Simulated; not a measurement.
# Cu2ZnSnS4, r2SCAN: a self-consistent calculation at fixed positions

Program: an electronic-structure code (development build), plane waves with its own PAW datasets. The cell matches entry 4328658 of the Crystallography Open Database, at 1.043 times its volume per atom.

## Input

Lengths are in Å, energies in eV and positions fractional. Keys for the starting density, mixing and convergence are left out.

```yaml
crystal:
  lattice:
    - [-2.75580022, 2.75580022, 5.50206655]
    - [2.75580022, -2.75580022, 5.50206655]
    - [2.75580022, 2.75580022, -5.50206655]
  atoms:
    - { symbol: Cu, position: [0.0, 0.0, 0.0] }
    - { symbol: Cu, position: [0.75, 0.25, 0.5] }
    - { symbol: Zn, position: [0.25, 0.75, 0.5] }
    - { symbol: Sn, position: [0.5, 0.5, 0.0] }
    - { symbol: S, position: [0.37161, 0.88441, 0.9996] }
    - { symbol: S, position: [0.11559, 0.11519, 0.4872] }
    - { symbol: S, position: [0.88481, 0.37201, 0.0004] }
    - { symbol: S, position: [0.62799, 0.62839, 0.5128] }
kpoints:
  mp_grid: { grid: [4, 4, 5], shift: [0.5, 0.5, 0.0] }
magnetization:
  spin_polarized: true
scf:
  occupations: { method: fermi_dirac, width: 0.0268 }
hamiltonian:
  pseudopotentials: { kind: paw }
  xc: r2scan
basis:
  ecutwfc: 500
```

## Result

- Free energy: -26254.5234 eV per cell, -3281.8154 eV per atom (its zero depends on the PAW datasets)
- Energy extrapolated to zero smearing: -26254.5234 eV per cell
- Valence electrons: 88
- k-points at the start of the run: 40
- Spin: collinear, with every site's spin moment under 0.01 μB

Electrons near each atom are the smooth valence density's integral over a sphere (radii in Å: Cu 1.40, Zn 1.40, Sn 1.40, S 1.32). The spheres may overlap, only waves up to 11 Å⁻¹ are summed, and the values aren't ionic charges.

| Atom | Electrons |
|---|---|
| Cu 1 | 18.57 |
| Cu 2 | 18.58 |
| Zn 3 | 11.37 |
| Sn 4 | 12.29 |
| S 5 | 5.42 |
| S 6 | 5.42 |
| S 7 | 5.42 |
| S 8 | 5.42 |

Long-wave Fourier components of the smooth valence density, as its integral over the cell times exp(-iG·r), in electrons:

| h k l | d, Å | Re | Im |
|---|---|---|---|
| 1 1 -1 | 5.502 | 0.15 | 0.00 |
| 0 1 0 | 4.928 | 6.60 | -6.79 |
| 0 1 -1 | 4.928 | 6.60 | 6.79 |
| 1 0 0 | 4.928 | 6.60 | 6.79 |
| 1 0 -1 | 4.928 | 6.60 | -6.79 |
| 0 0 1 | 3.897 | 0.20 | 0.00 |
| 1 -1 0 | 3.897 | 0.20 | 0.00 |
| 0 2 -1 | 3.180 | 47.0 | 11.6 |
| 1 1 0 | 3.180 | 47.0 | -11.6 |
| 1 1 -2 | 3.180 | 47.0 | -11.6 |
| 2 0 -1 | 3.180 | 47.0 | 11.6 |
| 1 2 -2 | 3.054 | 6.28 | -6.26 |
| 1 2 -1 | 3.054 | 6.28 | 6.26 |
| 2 1 -1 | 3.054 | 6.28 | -6.26 |

This state isn't known to be the ground state.
